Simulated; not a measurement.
# As2K6, a composed functional: a self-consistent calculation at fixed positions

Program: an electronic-structure code (development build), plane waves with its own PAW datasets. The cell is a slab in vacuum. It was generated, and needn't be a real material.

## Input

Lengths are in Å, energies in eV and positions fractional. Keys for the starting density, mixing and convergence are left out.

```yaml
crystal:
  lattice:
    - [5.981242, 0.0, 0.0]
    - [-0.199846, -10.423641, 0.0]
    - [0.0, 0.0, 20.66521922]
  atoms:
    - { symbol: As, position: [0.159224, 0.229619, 0.58056882] }
    - { symbol: As, position: [0.268825, 0.744745, 0.41131913] }
    - { symbol: K, position: [0.653028, 0.264886, 0.49227893] }
    - { symbol: K, position: [0.700173, 0.707419, 0.4946552] }
    - { symbol: K, position: [0.260612, 0.569369, 0.56533229] }
    - { symbol: K, position: [0.243622, 0.051799, 0.42592358] }
    - { symbol: K, position: [0.212506, 0.881512, 0.58868087] }
    - { symbol: K, position: [0.260732, 0.412684, 0.41214091] }
kpoints:
  mp_grid: { grid: [3, 2, 1], shift: [0.0, 0.5, 0.0] }
magnetization:
  spin_polarized: false
scf:
  occupations: { method: cold, width: 0.0665 }
  lower_state_search: "off"
hamiltonian:
  pseudopotentials: { kind: paw }
  xc: { exchange: { slater: 0.43, pbe: 0.57 }, correlation: pbesol }
efield:
  axis: 3
  dipole_correction: true
basis:
  ecutwfc: 420
```

## Result

- Free energy: -18705.3920 eV per cell, -2338.1740 eV per atom (its zero depends on the PAW datasets)
- Energy extrapolated to zero smearing: -18705.3895 eV per cell
- Valence electrons: 84
- k-points at the start of the run: 3
- Spin: not polarised

Electrons near each atom are the smooth valence density's integral over a sphere (radii in Å: As 1.40, K 1.40). The spheres may overlap, only waves up to 11 Å⁻¹ are summed, and the values aren't ionic charges.

| Atom | Electrons |
|---|---|
| As 1 | 13.68 |
| As 2 | 13.75 |
| K 3 | 7.82 |
| K 4 | 7.84 |
| K 5 | 7.83 |
| K 6 | 7.83 |
| K 7 | 7.81 |
| K 8 | 7.82 |

Long-wave Fourier components of the smooth valence density, as its integral over the cell times exp(-iG·r), in electrons:

| h k l | d, Å | Re | Im |
|---|---|---|---|
| 0 0 1 | 20.665 | -74.4 | -1.78 |
| 0 1 0 | 10.424 | -2.24 | 2.02 |
| 0 0 2 | 10.333 | 49.1 | 2.65 |
| 0 1 1 | 9.307 | 9.74 | 0.29 |
| 0 1 -1 | 9.307 | -4.88 | -3.06 |
| 0 1 2 | 7.338 | -14.9 | -2.36 |
| 0 1 -2 | 7.338 | 9.11 | 2.01 |
| 0 0 3 | 6.888 | -17.5 | -2.21 |
| 1 0 0 | 5.980 | 0.36 | -41.3 |
| 0 1 3 | 5.747 | 16.1 | 2.81 |
| 0 1 -3 | 5.747 | -9.22 | 0.78 |
| 1 0 1 | 5.745 | -1.06 | 39.4 |
| 1 0 -1 | 5.745 | 2.00 | 28.5 |
| 1 -1 0 | 5.231 | 1.13 | 3.04 |

This state isn't known to be the ground state.
